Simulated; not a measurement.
# La3H6Sn2Au2Mg2, a composed functional: a self-consistent calculation at fixed positions

Program: an electronic-structure code (development build), plane waves with its own PAW datasets. The cell is a stack of two films. It was generated, and needn't be a real material.

## Input

Lengths are in Å, energies in eV and positions fractional. Keys for the starting density, mixing and convergence are left out.

```yaml
crystal:
  lattice:
    - [4.104087, -0.003776, -0.003231]
    - [-2.048774, -3.548606, 0.00153]
    - [-0.013443, 0.00041, 17.055408]
  atoms:
    - { symbol: La, position: [0.561024, 0.714655, 0.075918] }
    - { symbol: La, position: [0.251669, 0.080016, 0.221732] }
    - { symbol: La, position: [0.953674, 0.387298, 0.380897] }
    - { symbol: H, position: [0.259373, 0.054959, 0.115083] }
    - { symbol: H, position: [0.963427, 0.390501, 0.261202] }
    - { symbol: H, position: [0.611209, 0.708111, 0.404852] }
    - { symbol: H, position: [0.927316, 0.364665, 0.04582] }
    - { symbol: H, position: [0.619177, 0.745448, 0.19074] }
    - { symbol: H, position: [0.264924, 0.088767, 0.33885] }
    - { symbol: Sn, position: [0.487181, 0.245871, 0.547792] }
    - { symbol: Sn, position: [0.810179, 0.949449, 0.795329] }
    - { symbol: Au, position: [0.793175, 0.901845, 0.609941] }
    - { symbol: Au, position: [0.159874, 0.598153, 0.861956] }
    - { symbol: Mg, position: [0.071663, 0.549469, 0.676649] }
    - { symbol: Mg, position: [0.443863, 0.257521, 0.917495] }
kpoints:
  mp_grid: { grid: [5, 5, 1], shift: [0.5, 0.0, 0.5] }
magnetization:
  spin_polarized: false
scf:
  occupations: { method: cold, width: 0.1561 }
  lower_state_search: "off"
hamiltonian:
  pseudopotentials: { kind: paw }
  xc: { exchange: { b88: 0.3, slater: 0.7 }, correlation: pbe }
basis:
  ecutwfc: 420
```

## Result

- Free energy: -59740.3184 eV per cell, -3982.6879 eV per atom (its zero depends on the PAW datasets)
- Energy extrapolated to zero smearing: -59740.3140 eV per cell
- Valence electrons: 125
- k-points at the start of the run: 13
- Spin: not polarised

Electrons near each atom are the smooth valence density's integral over a sphere (radii in Å: La 1.40, H 0.66, Sn 1.40, Au 1.40, Mg 1.40). The spheres may overlap, only waves up to 11 Å⁻¹ are summed, and the values aren't ionic charges.

| Atom | Electrons |
|---|---|
| La 1 | 8.33 |
| La 2 | 8.48 |
| La 3 | 8.26 |
| H 4 | 0.74 |
| H 5 | 0.68 |
| H 6 | 0.61 |
| H 7 | 0.60 |
| H 8 | 0.70 |
| H 9 | 0.69 |
| Sn 10 | 12.43 |
| Sn 11 | 12.44 |
| Au 12 | 18.16 |
| Au 13 | 18.17 |
| Mg 14 | 9.14 |
| Mg 15 | 9.25 |

Long-wave Fourier components of the smooth valence density, as its integral over the cell times exp(-iG·r), in electrons:

| h k l | d, Å | Re | Im |
|---|---|---|---|
| 0 0 1 | 17.055 | -3.23 | 30.3 |
| 0 0 2 | 8.528 | -4.19 | -1.47 |
| 0 0 3 | 5.685 | -11.0 | 23.1 |
| 0 0 4 | 4.264 | -30.2 | -15.7 |
| 1 0 0 | 3.556 | 4.85 | 1.74 |
| 0 1 0 | 3.550 | 1.02 | 2.66 |
| 1 -1 0 | 3.550 | 0.94 | 7.32 |
| 1 0 -1 | 3.482 | 2.23 | -24.7 |
| 1 0 1 | 3.480 | -10.8 | -5.38 |
| 1 -1 -1 | 3.477 | 8.06 | 5.54 |
| 0 1 -1 | 3.476 | 3.75 | 7.39 |
| 0 1 1 | 3.476 | -19.0 | 5.46 |
| 1 -1 1 | 3.475 | -15.0 | -0.85 |
| 0 0 5 | 3.411 | 8.43 | -10.7 |

This state isn't known to be the ground state.
